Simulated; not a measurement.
# Se2ErRb, PBE: a self-consistent calculation at fixed positions

Program: an electronic-structure code (development build), plane waves with its own PAW datasets. The cell is a known structure type with other elements put in, then strained and with its atoms displaced. It was generated, and needn't be a real material.

## Input

Lengths are in Å, energies in eV and positions fractional. Keys for the starting density, mixing and convergence are left out.

```yaml
crystal:
  lattice:
    - [2.082776, 3.626619, -0.062003]
    - [-2.19541, 3.691649, -0.08679]
    - [0.083195, -2.597636, 7.794779]
  atoms:
    - { symbol: Se, position: [0.217833, 0.241991, 0.697327] }
    - { symbol: Se, position: [0.720014, 0.713699, 0.27433] }
    - { symbol: Er, position: [0.418227, 0.563972, 0.49169] }
    - { symbol: Rb, position: [0.982856, 0.009584, 0.998591] }
kpoints:
  mp_grid: { grid: [5, 5, 3], shift: [0.0, 0.5, 0.5] }
magnetization:
  spin_polarized: false
scf:
  occupations: { method: fermi_dirac }
  lower_state_search: "off"
hamiltonian:
  pseudopotentials: { kind: paw }
  xc: pbe
basis:
  ecutwfc: 420
```

## Result

- Free energy: -26297.4636 eV per cell, -6574.3659 eV per atom (its zero depends on the PAW datasets)
- Energy extrapolated to zero smearing: -26297.1622 eV per cell
- Valence electrons: 63
- k-points at the start of the run: 38
- Spin: not polarised

Electrons near each atom are the smooth valence density's integral over a sphere (radii in Å: Se 1.40, Er 1.40, Rb 1.40). The spheres may overlap, only waves up to 11 Å⁻¹ are summed, and the values aren't ionic charges.

| Atom | Electrons |
|---|---|
| Se 1 | 15.06 |
| Se 2 | 15.07 |
| Er 3 | 19.90 |
| Rb 4 | 7.50 |

Long-wave Fourier components of the smooth valence density, as its integral over the cell times exp(-iG·r), in electrons:

| h k l | d, Å | Re | Im |
|---|---|---|---|
| 0 0 1 | 7.740 | -19.7 | -1.64 |
| 0 0 2 | 3.870 | -0.04 | -2.13 |
| 0 1 0 | 3.676 | -11.9 | 5.76 |
| 1 1 -1 | 3.634 | -3.34 | 1.14 |
| 1 0 0 | 3.594 | -8.70 | -7.31 |
| 0 1 -1 | 3.592 | -3.48 | -8.58 |
| 1 0 -1 | 3.487 | -4.07 | 5.08 |
| 1 1 0 | 3.447 | -1.88 | -5.81 |
| 1 1 -2 | 3.151 | 38.2 | 3.21 |
| 0 1 1 | 3.102 | 39.8 | -0.28 |
| 1 0 1 | 3.071 | 37.4 | 14.4 |
| 0 1 -2 | 2.957 | 3.25 | 6.24 |
| 1 0 -2 | 2.882 | 0.75 | -5.15 |
| 1 1 1 | 2.817 | -6.85 | -0.65 |

This state isn't known to be the ground state.
